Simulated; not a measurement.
# Rb3BrN, r2SCAN: a self-consistent calculation at fixed positions

Program: an electronic-structure code (development build), plane waves with its own PAW datasets. The cell is a known structure type with other elements put in, at an estimated volume, with no exact symmetry. It was generated, and needn't be a real material.

## Input

Lengths are in Å, energies in eV and positions fractional. Keys for the starting density, mixing and convergence are left out.

```yaml
crystal:
  lattice:
    - [5.4374168, 0.0377897, 0.04044819]
    - [0.0377897, 5.73428233, 0.01416707]
    - [0.04044819, 0.01416707, 5.60272135]
  atoms:
    - { symbol: Rb, position: [0.456031, 0.476903, 0.997531] }
    - { symbol: Rb, position: [0.007689, 0.516558, 0.50591] }
    - { symbol: Rb, position: [0.539937, 0.001671, 0.579019] }
    - { symbol: Br, position: [0.01371, 0.009751, 0.965827] }
    - { symbol: "N", position: [0.504198, 0.464229, 0.504499] }
kpoints:
  mp_grid: { grid: [4, 3, 3], shift: [0.0, 0.0, 0.5] }
magnetization:
  spin_polarized: false
scf:
  occupations: { method: fermi_dirac }
  lower_state_search: "off"
hamiltonian:
  pseudopotentials: { kind: paw }
  xc: r2scan
basis:
  ecutwfc: 500
```

## Result

- Free energy: -13013.2690 eV per cell, -2602.6538 eV per atom (its zero depends on the PAW datasets)
- Energy extrapolated to zero smearing: -13013.1997 eV per cell
- Valence electrons: 39
- k-points at the start of the run: 19
- Spin: not polarised

Electrons near each atom are the smooth valence density's integral over a sphere (radii in Å: Rb 1.40, Br 1.40, N 1.02). The spheres may overlap, only waves up to 11 Å⁻¹ are summed, and the values aren't ionic charges.

| Atom | Electrons |
|---|---|
| Rb 1 | 7.50 |
| Rb 2 | 7.50 |
| Rb 3 | 7.50 |
| Br 4 | 6.08 |
| N 5 | 4.51 |

Long-wave Fourier components of the smooth valence density, as its integral over the cell times exp(-iG·r), in electrons:

| h k l | d, Å | Re | Im |
|---|---|---|---|
| 0 1 0 | 5.734 | -6.02 | -1.80 |
| 0 0 1 | 5.602 | -5.53 | 4.99 |
| 1 0 0 | 5.437 | -5.79 | -0.84 |
| 0 1 1 | 4.017 | 3.80 | 2.56 |
| 0 1 -1 | 3.997 | 3.61 | -3.87 |
| 1 1 0 | 3.972 | 2.84 | 4.76 |
| 1 0 1 | 3.930 | 1.91 | -4.56 |
| 1 -1 0 | 3.919 | 3.17 | 0.57 |
| 1 0 -1 | 3.873 | 2.96 | -1.30 |
| 1 1 1 | 3.262 | 11.8 | -2.48 |
| 1 -1 1 | 3.222 | 12.1 | -0.68 |
| 1 1 -1 | 3.219 | 12.6 | 0.37 |
| 1 -1 -1 | 3.200 | 13.0 | 2.13 |
| 0 2 0 | 2.867 | 17.1 | 1.36 |

This state isn't known to be the ground state.
